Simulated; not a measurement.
# MgZnAg2, a composed functional: a self-consistent calculation at fixed positions

Program: an electronic-structure code (development build), plane waves with its own PAW datasets. The cell is strained, with displaced atoms. It was generated, and needn't be a real material.

## Input

Lengths are in Å, energies in eV and positions fractional. Keys for the starting density, mixing and convergence are left out.

```yaml
crystal:
  lattice:
    - [-0.082353, 3.038507, 3.060381]
    - [3.185088, -0.169349, 3.147378]
    - [3.09219, 3.032605, -0.076451]
  atoms:
    - { symbol: Mg, position: [0.02848, 0.979846, 0.964704] }
    - { symbol: Zn, position: [0.606393, 0.506612, 0.456215] }
    - { symbol: Ag, position: [0.295115, 0.187858, 0.25726] }
    - { symbol: Ag, position: [0.75674, 0.809486, 0.683429] }
kpoints:
  mp_grid: { grid: [5, 5, 5], shift: [0.0, 0.5, 0.5] }
magnetization:
  spin_polarized: false
scf:
  occupations: { method: methfessel_paxton, width: 0.0117 }
  lower_state_search: "off"
hamiltonian:
  pseudopotentials: { kind: paw }
  xc: { exchange: rpbe, correlation: lyp }
basis:
  ecutwfc: 420
```

## Result

- Free energy: -20442.2886 eV per cell, -5110.5721 eV per atom (its zero depends on the PAW datasets)
- Energy extrapolated to zero smearing: -20442.2885 eV per cell
- Valence electrons: 60
- k-points at the start of the run: 63
- Spin: not polarised

Electrons near each atom are the smooth valence density's integral over a sphere (radii in Å: Mg 1.40, Zn 1.40, Ag 1.40). The spheres may overlap, only waves up to 11 Å⁻¹ are summed, and the values aren't ionic charges.

| Atom | Electrons |
|---|---|
| Mg 1 | 9.28 |
| Zn 2 | 11.47 |
| Ag 3 | 18.33 |
| Ag 4 | 18.36 |

Long-wave Fourier components of the smooth valence density, as its integral over the cell times exp(-iG·r), in electrons:

| h k l | d, Å | Re | Im |
|---|---|---|---|
| 0 1 0 | 3.768 | 9.16 | 1.47 |
| 1 0 0 | 3.631 | -3.09 | 4.95 |
| 0 0 1 | 3.624 | -7.86 | -2.04 |
| 1 1 1 | 3.506 | -1.64 | 5.13 |
| 0 1 1 | 3.176 | -10.2 | -0.52 |
| 1 1 0 | 3.139 | -11.1 | -2.17 |
| 1 0 1 | 3.114 | -9.16 | -3.58 |
| 1 -1 0 | 2.288 | 28.6 | -8.95 |
| 0 1 -1 | 2.270 | 28.5 | -5.58 |
| 1 2 1 | 2.234 | 29.5 | -0.69 |
| 1 0 -1 | 2.231 | 27.5 | -14.5 |
| 1 1 2 | 2.164 | 29.8 | 5.10 |
| 2 1 1 | 2.155 | 27.1 | -8.46 |
| 0 2 1 | 1.950 | -9.06 | -0.22 |

This state isn't known to be the ground state.
